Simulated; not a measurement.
# Ge4F8As, a composed functional: a self-consistent calculation at fixed positions

Program: an electronic-structure code (development build), plane waves with its own PAW datasets. The cell is a crystal's, with a point defect. It was generated, and needn't be a real material.

## Input

Lengths are in Å, energies in eV and positions fractional. Keys for the starting density, mixing and convergence are left out.

```yaml
crystal:
  lattice:
    - [5.027369, -0.00182, 0.017584]
    - [-0.002005, 5.396239, -0.060636]
    - [0.031217, -0.097714, 8.856283]
  atoms:
    - { symbol: Ge, position: [0.249509, 0.982069, 0.134725] }
    - { symbol: Ge, position: [0.278824, 0.000131, 0.626801] }
    - { symbol: Ge, position: [0.72102, 0.490635, 0.868343] }
    - { symbol: Ge, position: [0.742275, 0.524298, 0.3687] }
    - { symbol: F, position: [0.981316, 0.10018, 0.981223] }
    - { symbol: F, position: [0.506437, 0.920143, 0.454965] }
    - { symbol: F, position: [0.485524, 0.409143, 0.009566] }
    - { symbol: F, position: [0.014287, 0.579881, 0.510802] }
    - { symbol: F, position: [0.080566, 0.248481, 0.27413] }
    - { symbol: F, position: [0.447223, 0.742306, 0.7762] }
    - { symbol: F, position: [0.558825, 0.263632, 0.703514] }
    - { symbol: F, position: [0.957346, 0.725667, 0.226285] }
    - { symbol: As, position: [0.187378, 0.490899, 0.112275] }
kpoints:
  mp_grid: { grid: [4, 4, 2], shift: [0.5, 0.0, 0.0] }
magnetization:
  spin_polarized: false
scf:
  occupations: { method: methfessel_paxton, width: 0.1652 }
  lower_state_search: "off"
hamiltonian:
  pseudopotentials: { kind: paw }
  xc: { exchange: r2scan, correlation: pbe }
total_charge: -2
basis:
  ecutwfc: 500
```

## Result

- Free energy: -28534.0968 eV per cell, -2194.9305 eV per atom (its zero depends on the PAW datasets)
- Energy extrapolated to zero smearing: -28534.0931 eV per cell
- Valence electrons: 129
- k-points at the start of the run: 16
- Spin: not polarised

Electrons near each atom are the smooth valence density's integral over a sphere (radii in Å: Ge 1.40, F 0.96, As 1.40). The spheres may overlap, only waves up to 11 Å⁻¹ are summed, and the values aren't ionic charges.

| Atom | Electrons |
|---|---|
| Ge 1 | 12.88 |
| Ge 2 | 12.70 |
| Ge 3 | 13.14 |
| Ge 4 | 12.89 |
| F 5 | 6.74 |
| F 6 | 6.72 |
| F 7 | 6.91 |
| F 8 | 6.75 |
| F 9 | 6.79 |
| F 10 | 6.74 |
| F 11 | 6.75 |
| F 12 | 6.83 |
| As 13 | 14.74 |

Long-wave Fourier components of the smooth valence density, as its integral over the cell times exp(-iG·r), in electrons:

| h k l | d, Å | Re | Im |
|---|---|---|---|
| 0 0 1 | 8.854 | 9.73 | -11.0 |
| 0 1 0 | 5.395 | -14.8 | 0.61 |
| 1 0 0 | 5.027 | -0.12 | -13.2 |
| 0 1 -1 | 4.654 | -12.6 | -16.1 |
| 0 1 1 | 4.562 | -6.94 | -2.91 |
| 0 0 2 | 4.427 | -0.79 | -10.2 |
| 1 0 1 | 4.385 | -4.68 | -32.9 |
| 1 0 -1 | 4.359 | 14.0 | 16.3 |
| 1 -1 0 | 3.679 | -4.26 | -29.5 |
| 1 1 0 | 3.677 | -4.91 | -30.1 |
| 0 1 -2 | 3.460 | 1.79 | 22.2 |
| 1 -1 1 | 3.422 | 22.1 | 5.52 |
| 1 1 -1 | 3.408 | 13.7 | -7.42 |
| 0 1 2 | 3.386 | -3.76 | -26.3 |

This state isn't known to be the ground state.
